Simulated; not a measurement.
# Sb4H2, PBE0: a self-consistent calculation at fixed positions

Program: an electronic-structure code (development build), plane waves with its own PAW datasets. The cell is a known structure type with other elements put in, at an estimated volume. It was generated, and needn't be a real material.

## Input

Lengths are in Å, energies in eV and positions fractional. Keys for the starting density, mixing and convergence are left out.

```yaml
crystal:
  lattice:
    - [3.936024, 0.0, 0.0]
    - [0.0, 3.936024, 0.0]
    - [0.0, 0.0, 8.053555]
  atoms:
    - { symbol: Sb, position: [0.0, 0.0, 0.0] }
    - { symbol: Sb, position: [0.5, 0.5, 0.0] }
    - { symbol: Sb, position: [0.5, 0.0, 0.635] }
    - { symbol: Sb, position: [0.0, 0.5, 0.365] }
    - { symbol: H, position: [0.5, 0.0, 0.28] }
    - { symbol: H, position: [0.0, 0.5, 0.72] }
kpoints:
  mp_grid: { grid: [3, 3, 2], shift: [0, 0, 0] }
magnetization:
  spin_polarized: false
scf:
  occupations: { method: fermi_dirac }
hamiltonian:
  pseudopotentials: { kind: paw }
  xc: pbe0
basis:
  ecutwfc: 420
```

## Result

The hybrid ran on the mesh above. Its free energy and density were then corrected to a 5×5×3 mesh, by adding the change that a PBE run showed between the two meshes.

- Free energy: -25977.4356 eV per cell, -4329.5726 eV per atom (its zero depends on the PAW datasets)
- Valence electrons: 62
- k-points at the start of the run: 6
- Spin: not polarised

Electrons near each atom are the smooth valence density's integral over a sphere (radii in Å: Sb 1.40, H 0.66). The spheres may overlap, only waves up to 11 Å⁻¹ are summed, and the values aren't ionic charges.

| Atom | Electrons |
|---|---|
| Sb 1 | 13.17 |
| Sb 2 | 13.17 |
| Sb 3 | 12.73 |
| Sb 4 | 12.73 |
| H 5 | 0.48 |
| H 6 | 0.48 |

Long-wave Fourier components of the smooth valence density, as its integral over the cell times exp(-iG·r), in electrons:

| h k l | d, Å | Re | Im |
|---|---|---|---|
| 0 0 1 | 8.054 | 8.91 | 0.00 |
| 0 0 2 | 4.027 | 17.4 | 0.00 |
| 0 1 1 | 3.536 | 0.00 | 13.4 |
| 0 1 -1 | 3.536 | 0.00 | -13.4 |
| 1 0 1 | 3.536 | 0.00 | -13.4 |
| 1 0 -1 | 3.536 | 0.00 | 13.4 |
| 0 1 2 | 2.815 | 0.00 | -16.0 |
| 0 1 -2 | 2.815 | 0.00 | 16.0 |
| 1 0 2 | 2.815 | 0.00 | 16.0 |
| 1 0 -2 | 2.815 | 0.00 | -16.0 |
| 1 1 0 | 2.783 | -1.08 | 0.00 |
| 1 -1 0 | 2.783 | -1.08 | 0.00 |
| 0 0 3 | 2.684 | 29.9 | 0.00 |
| 1 1 1 | 2.631 | 26.2 | 0.00 |

This state isn't known to be the ground state.
